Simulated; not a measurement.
# O8La4BiLi, a composed functional: a self-consistent calculation at fixed positions

Program: an electronic-structure code (development build), plane waves with its own PAW datasets. The cell is a known structure type with other elements put in, at an estimated volume. It was generated, and needn't be a real material.

## Input

Lengths are in Å, energies in eV and positions fractional. Keys for the starting density, mixing and convergence are left out.

```yaml
crystal:
  lattice:
    - [-5.861593, 0.0, 0.0]
    - [0.0, -5.855394, 0.0]
    - [0.0, 2.927697, 6.334096]
  atoms:
    - { symbol: O, position: [0.747, 0.7532, 0.0] }
    - { symbol: O, position: [0.253, 0.2468, 0.0] }
    - { symbol: O, position: [0.747, 0.2468, 0.0] }
    - { symbol: O, position: [0.253, 0.7532, 0.0] }
    - { symbol: La, position: [0.0, 0.14907, 0.29814] }
    - { symbol: La, position: [0.0, 0.85093, 0.70186] }
    - { symbol: La, position: [0.5, 0.35036, 0.70072] }
    - { symbol: La, position: [0.5, 0.64964, 0.29928] }
    - { symbol: Bi, position: [0.5, 0.0, 0.0] }
    - { symbol: O, position: [0.7508, 0.0, 0.5] }
    - { symbol: O, position: [0.2492, 0.5, 0.5] }
    - { symbol: O, position: [0.2492, 0.0, 0.5] }
    - { symbol: O, position: [0.7508, 0.5, 0.5] }
    - { symbol: Li, position: [0.0, 0.5, 0.0] }
kpoints:
  mp_grid: { grid: [3, 4, 3], shift: [0.0, 0.5, 0.5] }
magnetization:
  spin_polarized: false
scf:
  occupations: { method: cold, width: 0.0642 }
  lower_state_search: "off"
hamiltonian:
  pseudopotentials: { kind: paw }
  xc:
    exchange: { pbe: { weight: 1.0, kappa: 1.174, mu: 0.2604 } }
    correlation: pbe
basis:
  ecutwfc: 420
```

## Result

- Free energy: -42472.9948 eV per cell, -3033.7853 eV per atom (its zero depends on the PAW datasets)
- Energy extrapolated to zero smearing: -42472.9912 eV per cell
- Valence electrons: 110
- k-points at the start of the run: 12
- Spin: not polarised

Electrons near each atom are the smooth valence density's integral over a sphere (radii in Å: O 0.95, La 1.40, Bi 1.40, Li 1.40). The spheres may overlap, only waves up to 11 Å⁻¹ are summed, and the values aren't ionic charges.

| Atom | Electrons |
|---|---|
| O 1 | 5.69 |
| O 2 | 5.69 |
| O 3 | 5.69 |
| O 4 | 5.69 |
| La 5 | 8.23 |
| La 6 | 8.23 |
| La 7 | 8.23 |
| La 8 | 8.23 |
| Bi 9 | 13.36 |
| O 10 | 5.69 |
| O 11 | 5.69 |
| O 12 | 5.69 |
| O 13 | 5.69 |
| Li 14 | 3.06 |

Long-wave Fourier components of the smooth valence density, as its integral over the cell times exp(-iG·r), in electrons:

| h k l | d, Å | Re | Im |
|---|---|---|---|
| 0 0 1 | 6.334 | 4.83 | 0.00 |
| 1 0 0 | 5.862 | -10.1 | 0.00 |
| 0 1 0 | 5.315 | 9.85 | 0.00 |
| 0 1 -1 | 5.315 | 9.85 | 0.00 |
| 1 0 1 | 4.302 | -8.69 | 0.00 |
| 1 0 -1 | 4.302 | -8.69 | 0.00 |
| 1 1 0 | 3.937 | 1.87 | 0.00 |
| 1 1 -1 | 3.937 | 1.87 | 0.00 |
| 1 -1 0 | 3.937 | 1.87 | 0.00 |
| 1 -1 1 | 3.937 | 1.87 | 0.00 |
| 0 1 1 | 3.425 | 7.24 | 0.00 |
| 0 1 -2 | 3.425 | 7.24 | 0.00 |
| 0 0 2 | 3.167 | 33.7 | 0.00 |
| 1 1 1 | 2.957 | -24.7 | 0.00 |

This state isn't known to be the ground state.
